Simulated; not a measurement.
# BiRb2NaF6, PBE: a self-consistent calculation at fixed positions

Program: an electronic-structure code (development build), plane waves with its own PAW datasets. The cell is strained, with displaced atoms. It was generated, and needn't be a real material.

## Input

Lengths are in Å, energies in eV and positions fractional. Keys for the starting density, mixing and convergence are left out.

```yaml
crystal:
  lattice:
    - [-0.022476, 4.391788, 4.380998]
    - [4.5158, -0.163973, 4.522495]
    - [4.416049, 4.433534, -0.064222]
  atoms:
    - { symbol: Bi, position: [0.002006, 0.006472, 0.992719] }
    - { symbol: Rb, position: [0.260832, 0.235552, 0.254794] }
    - { symbol: Rb, position: [0.734058, 0.77747, 0.762291] }
    - { symbol: Na, position: [0.477831, 0.532111, 0.51078] }
    - { symbol: F, position: [0.768614, 0.236414, 0.239887] }
    - { symbol: F, position: [0.238568, 0.785819, 0.208489] }
    - { symbol: F, position: [0.235122, 0.778156, 0.757314] }
    - { symbol: F, position: [0.757113, 0.240369, 0.76987] }
    - { symbol: F, position: [0.253906, 0.247062, 0.751808] }
    - { symbol: F, position: [0.73433, 0.764547, 0.215727] }
kpoints:
  mp_grid: { grid: [4, 4, 4], shift: [0.5, 0.5, 0.0] }
magnetization:
  spin_polarized: false
scf:
  occupations: { method: fermi_dirac }
  lower_state_search: "off"
hamiltonian:
  pseudopotentials: { kind: paw }
  xc: pbe
basis:
  ecutwfc: 420
```

## Result

- Free energy: -25276.4141 eV per cell, -2527.6414 eV per atom (its zero depends on the PAW datasets)
- Energy extrapolated to zero smearing: -25276.4141 eV per cell
- Valence electrons: 84
- k-points at the start of the run: 32
- Spin: not polarised

Electrons near each atom are the smooth valence density's integral over a sphere (radii in Å: Bi 1.40, Rb 1.40, Na 1.40, F 0.96). The spheres may overlap, only waves up to 11 Å⁻¹ are summed, and the values aren't ionic charges.

| Atom | Electrons |
|---|---|
| Bi 1 | 13.05 |
| Rb 2 | 7.45 |
| Rb 3 | 7.45 |
| Na 4 | 8.39 |
| F 5 | 6.72 |
| F 6 | 6.75 |
| F 7 | 6.75 |
| F 8 | 6.73 |
| F 9 | 6.71 |
| F 10 | 6.70 |

Long-wave Fourier components of the smooth valence density, as its integral over the cell times exp(-iG·r), in electrons:

| h k l | d, Å | Re | Im |
|---|---|---|---|
| 0 1 0 | 5.335 | 9.98 | 0.73 |
| 0 0 1 | 5.179 | 8.68 | 1.34 |
| 1 0 0 | 5.116 | 3.87 | -1.19 |
| 1 1 1 | 5.082 | 3.58 | 0.80 |
| 1 0 1 | 4.490 | 19.1 | 2.07 |
| 1 1 0 | 4.480 | 18.8 | -2.36 |
| 0 1 1 | 4.476 | 19.1 | 0.30 |
| 0 1 -1 | 3.246 | 13.8 | 1.05 |
| 1 -1 0 | 3.213 | 12.7 | 2.44 |
| 1 2 1 | 3.192 | 12.4 | -4.33 |
| 1 0 -1 | 3.141 | 12.3 | 1.91 |
| 1 1 2 | 3.128 | 12.3 | -0.20 |
| 2 1 1 | 3.102 | 12.7 | -3.00 |
| 1 -1 1 | 2.765 | -0.14 | -1.38 |

This state isn't known to be the ground state.
